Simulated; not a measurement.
# Sr2As4In2K4, PBE: a self-consistent calculation at fixed positions

Program: an electronic-structure code (development build), plane waves with its own PAW datasets. The cell is disordered. It was generated, and needn't be a real material.

## Input

Lengths are in Å, energies in eV and positions fractional. Keys for the starting density, mixing and convergence are left out.

```yaml
crystal:
  lattice:
    - [8.151116, -1.091074, 0.378144]
    - [0.003518, 6.552616, -0.176054]
    - [-0.794664, -1.807843, 7.734347]
  atoms:
    - { symbol: Sr, position: [0.401769, 0.20308, 0.98574] }
    - { symbol: Sr, position: [0.207165, 0.717707, 0.084105] }
    - { symbol: As, position: [0.606742, 0.483751, 0.31869] }
    - { symbol: As, position: [0.622366, 0.523157, 0.657839] }
    - { symbol: As, position: [0.60501, 0.006947, 0.632256] }
    - { symbol: As, position: [0.081713, 0.219915, 0.777559] }
    - { symbol: In, position: [0.823497, 0.435912, 0.909086] }
    - { symbol: In, position: [0.90681, 0.956314, 0.479617] }
    - { symbol: K, position: [0.959407, 0.342559, 0.274471] }
    - { symbol: K, position: [0.328852, 0.183582, 0.445324] }
    - { symbol: K, position: [0.243074, 0.728982, 0.634499] }
    - { symbol: K, position: [0.655992, 0.85272, 0.124557] }
kpoints:
  mp_grid: { grid: [3, 3, 3], shift: [0.5, 0.5, 0.0] }
magnetization:
  spin_polarized: false
scf:
  occupations: { method: fermi_dirac }
  lower_state_search: "off"
hamiltonian:
  pseudopotentials: { kind: paw }
  xc: pbe
basis:
  ecutwfc: 420
```

## Result

- Free energy: -43860.4502 eV per cell, -3655.0375 eV per atom (its zero depends on the PAW datasets)
- Energy extrapolated to zero smearing: -43860.3565 eV per cell
- Valence electrons: 142
- k-points at the start of the run: 14
- Spin: not polarised

Electrons near each atom are the smooth valence density's integral over a sphere (radii in Å: Sr 1.40, As 1.40, In 1.40, K 1.40). The spheres may overlap, only waves up to 11 Å⁻¹ are summed, and the values aren't ionic charges.

| Atom | Electrons |
|---|---|
| Sr 1 | 8.05 |
| Sr 2 | 8.00 |
| As 3 | 13.87 |
| As 4 | 13.78 |
| As 5 | 13.79 |
| As 6 | 13.95 |
| In 7 | 11.40 |
| In 8 | 11.37 |
| K 9 | 7.87 |
| K 10 | 7.91 |
| K 11 | 7.85 |
| K 12 | 7.87 |

Long-wave Fourier components of the smooth valence density, as its integral over the cell times exp(-iG·r), in electrons:

| h k l | d, Å | Re | Im |
|---|---|---|---|
| 1 0 0 | 8.144 | -9.93 | 17.9 |
| 0 0 1 | 7.710 | -14.9 | 14.4 |
| 0 1 0 | 6.277 | -7.12 | -14.4 |
| 1 0 -1 | 5.775 | 6.56 | -11.1 |
| 0 1 -1 | 5.631 | -20.2 | -9.87 |
| 1 0 1 | 5.438 | 10.4 | -6.14 |
| 1 -1 0 | 5.359 | 9.32 | -3.94 |
| 1 -1 1 | 4.828 | -23.9 | -6.65 |
| 1 1 0 | 4.658 | 2.13 | -20.0 |
| 1 1 -1 | 4.457 | -21.0 | -3.62 |
| 0 1 1 | 4.349 | -3.59 | 3.46 |
| 2 0 0 | 4.072 | 0.55 | -24.3 |
| 1 -1 -1 | 4.069 | -10.6 | 1.69 |
| 0 0 2 | 3.855 | -4.98 | -9.16 |

This state isn't known to be the ground state.
